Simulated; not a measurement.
# Se3CuLa2Rb2, a composed functional: a self-consistent calculation at fixed positions

Program: an electronic-structure code (development build), plane waves with its own PAW datasets. The cell is a crystal's, with a point defect. It was generated, and needn't be a real material.

## Input

Lengths are in Å, energies in eV and positions fractional. Keys for the starting density, mixing and convergence are left out.

```yaml
crystal:
  lattice:
    - [6.571835, 3.867974, -0.027857]
    - [-2.144105, 3.787422, -0.053101]
    - [2.213123, 1.192966, 7.647771]
  atoms:
    - { symbol: Se, position: [0.273303, 0.501044, 0.696445] }
    - { symbol: Se, position: [0.762149, 0.008823, 0.701813] }
    - { symbol: Cu, position: [0.23612, 0.005338, 0.291299] }
    - { symbol: Se, position: [0.724464, 0.475097, 0.294578] }
    - { symbol: La, position: [0.005233, 0.499016, 0.506418] }
    - { symbol: La, position: [0.490457, 0.992115, 0.499693] }
    - { symbol: Rb, position: [0.999595, 0.007307, 0.001413] }
    - { symbol: Rb, position: [0.500418, 0.493032, 0.992192] }
kpoints:
  mp_grid: { grid: [3, 4, 3], shift: [0.5, 0.5, 0.5] }
magnetization:
  spin_polarized: false
scf:
  occupations: { method: fermi_dirac }
  lower_state_search: "off"
hamiltonian:
  pseudopotentials: { kind: paw }
  xc: { exchange: r2scan, correlation: pbe }
basis:
  ecutwfc: 500
```

## Result

- Free energy: -42157.9133 eV per cell, -5269.7392 eV per atom (its zero depends on the PAW datasets)
- Energy extrapolated to zero smearing: -42157.8399 eV per cell
- Valence electrons: 107
- k-points at the start of the run: 18
- Spin: not polarised

Electrons near each atom are the smooth valence density's integral over a sphere (radii in Å: Se 1.40, Cu 1.40, La 1.40, Rb 1.40). The spheres may overlap, only waves up to 11 Å⁻¹ are summed, and the values aren't ionic charges.

| Atom | Electrons |
|---|---|
| Se 1 | 15.22 |
| Se 2 | 15.16 |
| Cu 3 | 18.35 |
| Se 4 | 15.16 |
| La 5 | 8.15 |
| La 6 | 8.16 |
| Rb 7 | 7.48 |
| Rb 8 | 7.49 |

Long-wave Fourier components of the smooth valence density, as its integral over the cell times exp(-iG·r), in electrons:

| h k l | d, Å | Re | Im |
|---|---|---|---|
| 0 0 1 | 7.655 | -21.1 | -2.82 |
| 1 0 0 | 7.251 | -1.85 | -3.90 |
| 1 0 1 | 6.331 | -2.90 | 1.57 |
| 1 0 -1 | 4.602 | 4.21 | 2.03 |
| 0 1 0 | 4.351 | 3.39 | -3.56 |
| 1 0 2 | 3.922 | 1.91 | 1.31 |
| 0 0 2 | 3.828 | -22.9 | -0.32 |
| 0 1 -1 | 3.823 | 1.51 | 4.02 |
| 1 1 0 | 3.770 | 8.13 | -3.48 |
| 2 0 1 | 3.756 | 3.11 | 3.76 |
| 0 1 1 | 3.743 | -2.13 | -3.74 |
| 1 -1 0 | 3.692 | 3.82 | -3.29 |
| 2 0 0 | 3.626 | -30.4 | -0.96 |
| 1 1 1 | 3.586 | -31.1 | -1.08 |

This state isn't known to be the ground state.
